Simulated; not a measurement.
# LaS2Na, PBEsol: a self-consistent calculation at fixed positions

Program: an electronic-structure code (development build), plane waves with its own PAW datasets. The cell is a known structure type with other elements put in, at an estimated volume. It was generated, and needn't be a real material.

## Input

Lengths are in Å, energies in eV and positions fractional. Keys for the starting density, mixing and convergence are left out.

```yaml
crystal:
  lattice:
    - [4.037686, 0.0, 0.0]
    - [-2.018843, 3.49674, 0.0]
    - [-2.018843, 1.16558, 6.808829]
  atoms:
    - { symbol: La, position: [0.0, 0.0, 0.0] }
    - { symbol: S, position: [0.25723, 0.74277, 0.77169] }
    - { symbol: S, position: [0.74277, 0.25723, 0.22831] }
    - { symbol: Na, position: [0.5, 0.5, 0.5] }
kpoints:
  mp_grid: { grid: [5, 5, 3], shift: [0.5, 0.5, 0.0] }
magnetization:
  spin_polarized: false
scf:
  occupations: { method: fermi_dirac }
  lower_state_search: "off"
hamiltonian:
  pseudopotentials: { kind: paw }
  xc: pbesol
basis:
  ecutwfc: 420
```

## Result

- Free energy: -9414.2455 eV per cell, -2353.5614 eV per atom (its zero depends on the PAW datasets)
- Energy extrapolated to zero smearing: -9414.2455 eV per cell
- Valence electrons: 32
- k-points at the start of the run: 24
- Spin: not polarised

Electrons near each atom are the smooth valence density's integral over a sphere (radii in Å: La 1.40, S 1.32, Na 1.40). The spheres may overlap, only waves up to 11 Å⁻¹ are summed, and the values aren't ionic charges.

| Atom | Electrons |
|---|---|
| La 1 | 8.29 |
| S 2 | 5.39 |
| S 3 | 5.39 |
| Na 4 | 8.23 |

Long-wave Fourier components of the smooth valence density, as its integral over the cell times exp(-iG·r), in electrons:

| h k l | d, Å | Re | Im |
|---|---|---|---|
| 0 0 1 | 6.809 | 1.89 | 0.00 |
| 0 1 0 | 3.447 | -2.37 | 0.00 |
| 1 0 0 | 3.447 | -2.37 | 0.00 |
| 1 -1 -1 | 3.447 | -2.37 | 0.00 |
| 0 0 2 | 3.404 | 5.60 | 0.00 |
| 0 1 1 | 3.308 | 5.34 | 0.00 |
| 1 0 -1 | 3.308 | 5.34 | 0.00 |
| 1 -1 0 | 3.308 | 5.35 | 0.00 |
| 0 1 -1 | 2.885 | 15.2 | 0.00 |
| 1 0 1 | 2.885 | 15.2 | 0.00 |
| 1 -1 -2 | 2.885 | 15.2 | 0.00 |
| 0 1 2 | 2.656 | -4.10 | 0.00 |
| 1 0 -2 | 2.656 | -4.10 | 0.00 |
| 1 -1 1 | 2.656 | -4.10 | 0.00 |

This state isn't known to be the ground state.
